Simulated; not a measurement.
# TbGe2Co2, PBE +U: a self-consistent calculation at fixed positions

Program: an electronic-structure code (development build), plane waves with its own PAW datasets. The cell matches entry 1006160 of the Crystallography Open Database, at 1.036 times its volume per atom.

## Input

Lengths are in Å, energies in eV and positions fractional. Keys for the starting density, mixing and convergence are left out.

```yaml
crystal:
  lattice:
    - [-2.0132773, 2.0132773, 5.10984858]
    - [2.0132773, -2.0132773, 5.10984858]
    - [2.0132773, 2.0132773, -5.10984858]
  atoms:
    - { symbol: Tb, position: [0.0, 0.0, 0.0], spin: 4.2 }
    - { symbol: Ge, position: [0.3725, 0.3725, 0.0] }
    - { symbol: Ge, position: [0.6275, 0.6275, 0.0] }
    - { symbol: Co, position: [0.75, 0.25, 0.5], spin: 2.1 }
    - { symbol: Co, position: [0.25, 0.75, 0.5], spin: 2.1 }
  symmetry: { detect: false, time_reversal: true }
kpoints:
  mp_grid: { grid: [5, 5, 6], shift: [0.5, 0.5, 0.5] }
magnetization:
  spin_polarized: true
scf:
  occupations: { method: fermi_dirac }
hamiltonian:
  pseudopotentials: { kind: paw }
  xc: pbe
  hubbard:
    projectors: all-electron-ortho-atomic
    sites:
      - { species: Co, l: d, u_eff: 3.89 }
      - { species: Tb, l: f, u_eff: 6.45 }
basis:
  ecutwfc: 420
```

## Result

- Free energy: -28783.7271 eV per cell, -5756.7454 eV per atom (its zero depends on the PAW datasets)
- Energy extrapolated to zero smearing: -28783.7034 eV per cell
- Valence electrons: 81
- k-points at the start of the run: 75
- Spin: collinear
- Total spin moment of the cell: about 6.1 μB

Electrons near each atom are the smooth valence density's integral over a sphere (radii in Å: Tb 1.40, Ge 1.40, Co 1.39). The spheres may overlap, only waves up to 11 Å⁻¹ are summed, and the values aren't ionic charges. The spin moments are the program's own, from other spheres that don't overlap.

| Atom | Electrons | Spin moment, μB |
|---|---|---|
| Tb 1 | 16.69 | 6.08 |
| Ge 2 | 13.33 | -0.01 |
| Ge 3 | 13.33 | -0.01 |
| Co 4 | 16.75 | 1.66 |
| Co 5 | 16.75 | -1.70 |

Long-wave Fourier components of the smooth valence density, as its integral over the cell times exp(-iG·r), in electrons:

| h k l | d, Å | Re | Im |
|---|---|---|---|
| 1 1 -1 | 5.110 | -15.6 | 0.00 |
| 0 1 0 | 3.746 | -1.74 | 0.00 |
| 0 1 -1 | 3.746 | -1.74 | 0.00 |
| 1 0 0 | 3.746 | -1.74 | 0.00 |
| 1 0 -1 | 3.746 | -1.74 | 0.00 |
| 0 0 1 | 2.847 | 5.18 | 0.00 |
| 1 -1 0 | 2.847 | 5.18 | 0.00 |
| 1 2 -2 | 2.601 | 23.2 | 0.00 |
| 1 2 -1 | 2.601 | 23.2 | 0.00 |
| 2 1 -1 | 2.601 | 23.2 | 0.00 |
| 2 1 -2 | 2.601 | 23.2 | 0.00 |
| 2 2 -2 | 2.555 | 15.3 | 0.00 |
| 0 2 -1 | 2.487 | 31.7 | 0.00 |
| 1 1 0 | 2.487 | 31.7 | 0.00 |

This state isn't known to be the ground state. An open f shell has many self-consistent states, and a run often ends in a higher one.
